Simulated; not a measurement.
# O12Ba4Mo2Co2, PBE +U: a self-consistent calculation at fixed positions

Program: an electronic-structure code (development build), plane waves with its own PAW datasets. The cell matches entry 4031513 of the Crystallography Open Database, at 1.049 times its volume per atom.

## Input

Lengths are in Å, energies in eV and positions fractional. Keys for the starting density, mixing and convergence are left out.

```yaml
crystal:
  lattice:
    - [0.0, 4.10756558, 4.10756558]
    - [8.21513115, 0.0, 8.21513115]
    - [4.10756558, 4.10756558, 0.0]
  atoms:
    - { symbol: O, position: [0.7386, 0.1307, 0.2614] }
    - { symbol: O, position: [0.7386, 0.6307, 0.2614] }
    - { symbol: O, position: [0.2614, 0.3693, 0.2614] }
    - { symbol: O, position: [0.2614, 0.8693, 0.2614] }
    - { symbol: O, position: [0.2614, 0.3693, 0.7386] }
    - { symbol: O, position: [0.2614, 0.8693, 0.7386] }
    - { symbol: O, position: [0.7386, 0.1307, 0.7386] }
    - { symbol: O, position: [0.7386, 0.6307, 0.7386] }
    - { symbol: O, position: [0.2614, 0.1307, 0.7386] }
    - { symbol: O, position: [0.2614, 0.6307, 0.7386] }
    - { symbol: O, position: [0.7386, 0.3693, 0.2614] }
    - { symbol: O, position: [0.7386, 0.8693, 0.2614] }
    - { symbol: Ba, position: [0.25, 0.125, 0.25] }
    - { symbol: Ba, position: [0.25, 0.625, 0.25] }
    - { symbol: Ba, position: [0.75, 0.375, 0.75] }
    - { symbol: Ba, position: [0.75, 0.875, 0.75] }
    - { symbol: Mo, position: [0.5, 0.25, 0.5] }
    - { symbol: Mo, position: [0.5, 0.75, 0.5] }
    - { symbol: Co, position: [0.0, 0.0, 0.0] }
    - { symbol: Co, position: [0.0, 0.5, 0.0] }
kpoints:
  mp_grid: { grid: [4, 2, 4], shift: [0.0, 0.0, 0.0] }
magnetization:
  spin_polarized: true
scf:
  occupations: { method: fermi_dirac, width: 0.0176 }
hamiltonian:
  pseudopotentials: { kind: paw }
  xc: pbe
  hubbard:
    projectors: all-electron-ortho-atomic
    sites: [{ species: Co, l: d, u_eff: 2.73 }]
basis:
  ecutwfc: 420
```

## Result

- Free energy: -50784.8014 eV per cell, -2539.2401 eV per atom (its zero depends on the PAW datasets)
- Energy extrapolated to zero smearing: -50784.8014 eV per cell
- Valence electrons: 174
- k-points at the start of the run: 20 (the crystal's symmetry wasn't imposed)
- Spin: collinear
- Total spin moment of the cell: about 0.0 μB

Electrons near each atom are the smooth valence density's integral over a sphere (radii in Å: O 0.95, Ba 1.40, Mo 1.40, Co 1.39). The spheres may overlap, only waves up to 11 Å⁻¹ are summed, and the values aren't ionic charges. The spin moments are the program's own, from other spheres that don't overlap.

| Atom | Electrons | Spin moment, μB |
|---|---|---|
| O 1 | 5.67 | -0.03 |
| O 2 | 5.67 | 0.03 |
| O 3 | 5.67 | 0.03 |
| O 4 | 5.67 | -0.03 |
| O 5 | 5.67 | 0.03 |
| O 6 | 5.67 | -0.03 |
| O 7 | 5.67 | -0.03 |
| O 8 | 5.67 | 0.03 |
| O 9 | 5.67 | -0.03 |
| O 10 | 5.67 | 0.03 |
| O 11 | 5.67 | 0.03 |
| O 12 | 5.67 | -0.03 |
| Ba 13 | 7.37 | 0.00 |
| Ba 14 | 7.37 | 0.00 |
| Ba 15 | 7.37 | 0.00 |
| Ba 16 | 7.37 | 0.00 |
| Mo 17 | 13.41 | 0.00 |
| Mo 18 | 13.41 | 0.00 |
| Co 19 | 16.25 | -2.58 |
| Co 20 | 16.25 | 2.58 |

Long-wave Fourier components of the smooth valence density, as its integral over the cell times exp(-iG·r), in electrons:

| h k l | d, Å | Re | Im |
|---|---|---|---|
| 0 0 1 | 4.743 | 3.72 | 0.00 |
| 1 0 0 | 4.743 | 3.72 | 0.00 |
| 1 2 1 | 4.743 | 3.70 | 0.00 |
| 0 2 0 | 4.743 | 3.70 | 0.00 |
| 1 0 1 | 4.108 | 46.9 | 0.00 |
| 0 2 1 | 4.108 | 46.9 | 0.00 |
| 1 2 0 | 4.108 | 46.9 | 0.00 |
| 0 1 -1 | 3.769 | -0.04 | 0.00 |
| 1 -1 0 | 3.769 | 0.04 | 0.00 |
| 1 0 -1 | 2.905 | 34.5 | 0.00 |
| 1 2 2 | 2.905 | 34.5 | 0.00 |
| 2 2 1 | 2.905 | 34.5 | 0.00 |
| 0 2 -1 | 2.905 | 34.5 | 0.00 |
| 1 -2 0 | 2.905 | 34.5 | 0.00 |

This state isn't known to be the ground state.
